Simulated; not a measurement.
# CrCaF6, r2SCAN with spin-orbit coupling: a self-consistent calculation at fixed positions

Program: an electronic-structure code (development build), plane waves with its own PAW datasets. The cell matches entry 1525280 of the Crystallography Open Database, at 1.027 times its volume per atom.

## Input

Lengths are in Å, energies in eV and positions fractional. Keys for the starting density, mixing and convergence are left out.

```yaml
crystal:
  lattice:
    - [2.69153, 4.661865, 0.0]
    - [-2.69153, 4.661865, 0.0]
    - [0.0, -3.10791, 4.759277]
  atoms:
    - { symbol: Cr, position: [0.0, 0.0, 0.0], spin: 3, spin_axis: [0.5, 0.86603, 0.0] }
    - { symbol: Ca, position: [0.5, 0.5, 0.5] }
    - { symbol: F, position: [0.22, 0.63, 0.775] }
    - { symbol: F, position: [0.925, 0.22, 0.775] }
    - { symbol: F, position: [0.63, 0.925, 0.775] }
    - { symbol: F, position: [0.78, 0.37, 0.225] }
    - { symbol: F, position: [0.075, 0.78, 0.225] }
    - { symbol: F, position: [0.37, 0.075, 0.225] }
kpoints:
  mp_grid: { grid: [4, 4, 4], shift: [0.0, 0.0, 0.0] }
magnetization:
  noncollinear: true
  spin_orbit: true
scf:
  occupations: { method: fermi_dirac, width: 0.091 }
hamiltonian:
  pseudopotentials: { kind: paw_fr }
  xc: r2scan
basis:
  ecutwfc: 500
```

## Result

- Free energy: -10069.7102 eV per cell, -1258.7138 eV per atom (its zero depends on the PAW datasets)
- Energy extrapolated to zero smearing: -10069.7041 eV per cell
- Valence electrons: 66
- k-points at the start of the run: 36
- Spin: spinor wavefunctions
- Total spin moment of the cell: about (1.0, 1.7, 0.0) μB

Electrons near each atom are the smooth valence density's integral over a sphere (radii in Å: Cr 1.40, Ca 1.40, F 0.96). The spheres may overlap, only waves up to 11 Å⁻¹ are summed, and the values aren't ionic charges. The spin moments are the program's own, under a smooth weight round each atom that overlaps its neighbours', so an atom can show some of a neighbour's spin and they needn't add up to the total.

| Atom | Electrons | Spin moment (x, y, z), μB |
|---|---|---|
| Cr 1 | 14.03 | 0.93, 1.60, 0.00 |
| Ca 2 | 8.41 | 0.00, 0.00, 0.00 |
| F 3 | 6.71 | 0.05, 0.09, 0.00 |
| F 4 | 6.71 | 0.05, 0.09, 0.00 |
| F 5 | 6.71 | 0.05, 0.09, 0.00 |
| F 6 | 6.71 | 0.05, 0.09, 0.00 |
| F 7 | 6.71 | 0.05, 0.09, 0.00 |
| F 8 | 6.71 | 0.05, 0.09, 0.00 |

Long-wave Fourier components of the smooth valence density, as its integral over the cell times exp(-iG·r), in electrons:

| h k l | d, Å | Re | Im |
|---|---|---|---|
| 0 0 1 | 4.759 | 9.90 | 0.00 |
| 0 1 0 | 4.432 | 8.77 | 0.00 |
| 1 0 0 | 4.432 | 8.77 | 0.00 |
| 1 1 -1 | 4.432 | 8.77 | 0.00 |
| 0 1 -1 | 3.903 | 20.2 | 0.00 |
| 1 0 -1 | 3.903 | 20.2 | 0.00 |
| 1 1 0 | 3.903 | 20.2 | 0.00 |
| 0 1 1 | 2.834 | 12.6 | 0.00 |
| 1 0 1 | 2.834 | 12.6 | 0.00 |
| 1 1 -2 | 2.834 | 12.6 | 0.00 |
| 1 -1 0 | 2.692 | -0.90 | 0.00 |
| 1 2 -1 | 2.692 | -0.90 | 0.00 |
| 2 1 -1 | 2.692 | -0.90 | 0.00 |
| 0 1 -2 | 2.435 | 0.19 | 0.00 |

This state isn't known to be the ground state.
